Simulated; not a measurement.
# La2B2Al4Ru3, PBE: a self-consistent calculation at fixed positions

Program: an electronic-structure code (development build), plane waves with its own PAW datasets. The cell is a crystal's, with a point defect. It was generated, and needn't be a real material.

## Input

Lengths are in Å, energies in eV and positions fractional. Keys for the starting density, mixing and convergence are left out.

```yaml
crystal:
  lattice:
    - [4.280274, 0.144657, -5.667158]
    - [0.068449, 4.286948, -0.056678]
    - [4.297754, -0.007758, 5.680159]
  atoms:
    - { symbol: La, position: [0.252844, 0.978342, 0.74479] }
    - { symbol: La, position: [0.77627, 0.994886, 0.266383] }
    - { symbol: B, position: [0.988916, 0.006373, 0.98977] }
    - { symbol: B, position: [0.500564, 0.970374, 0.507028] }
    - { symbol: Al, position: [0.119258, 0.484967, 0.397277] }
    - { symbol: Al, position: [0.613104, 0.464142, 0.872726] }
    - { symbol: Al, position: [0.363258, 0.482842, 0.125981] }
    - { symbol: Al, position: [0.893106, 0.492024, 0.638926] }
    - { symbol: Ru, position: [0.014067, 0.477846, 0.003134] }
    - { symbol: Ru, position: [0.244975, 0.997878, 0.245773] }
    - { symbol: Ru, position: [0.732836, 0.974425, 0.752328] }
kpoints:
  mp_grid: { grid: [3, 4, 3], shift: [0.5, 0.5, 0.0] }
magnetization:
  spin_polarized: false
scf:
  occupations: { method: fermi_dirac }
  lower_state_search: "off"
hamiltonian:
  pseudopotentials: { kind: paw }
  xc: pbe
basis:
  ecutwfc: 420
```

## Result

- Free energy: -32601.8280 eV per cell, -2963.8025 eV per atom (its zero depends on the PAW datasets)
- Energy extrapolated to zero smearing: -32601.7404 eV per cell
- Valence electrons: 88
- k-points at the start of the run: 18
- Spin: not polarised

Electrons near each atom are the smooth valence density's integral over a sphere (radii in Å: La 1.40, B 1.15, Al 1.40, Ru 1.40). The spheres may overlap, only waves up to 11 Å⁻¹ are summed, and the values aren't ionic charges.

| Atom | Electrons |
|---|---|
| La 1 | 8.24 |
| La 2 | 8.19 |
| B 3 | 3.01 |
| B 4 | 2.60 |
| Al 5 | 2.18 |
| Al 6 | 2.16 |
| Al 7 | 2.30 |
| Al 8 | 2.22 |
| Ru 9 | 15.39 |
| Ru 10 | 15.28 |
| Ru 11 | 15.39 |

Long-wave Fourier components of the smooth valence density, as its integral over the cell times exp(-iG·r), in electrons:

| h k l | d, Å | Re | Im |
|---|---|---|---|
| 0 0 1 | 6.853 | 13.7 | 0.44 |
| 1 0 0 | 6.828 | 14.8 | -1.69 |
| 1 0 -1 | 5.672 | 29.9 | 1.80 |
| 1 0 1 | 4.287 | -1.21 | -4.49 |
| 0 1 0 | 4.284 | 23.8 | 1.14 |
| 1 1 0 | 3.699 | -12.7 | -0.94 |
| 0 1 1 | 3.648 | -13.6 | -2.01 |
| 0 1 -1 | 3.617 | -9.14 | -2.20 |
| 1 -1 0 | 3.563 | -9.99 | 3.04 |
| 1 0 -2 | 3.465 | 13.2 | -0.80 |
| 1 1 -1 | 3.463 | 4.03 | 2.58 |
| 2 0 -1 | 3.455 | 7.40 | -1.93 |
| 0 0 2 | 3.426 | -17.2 | 0.04 |
| 2 0 0 | 3.414 | -16.6 | -2.97 |

This state isn't known to be the ground state.
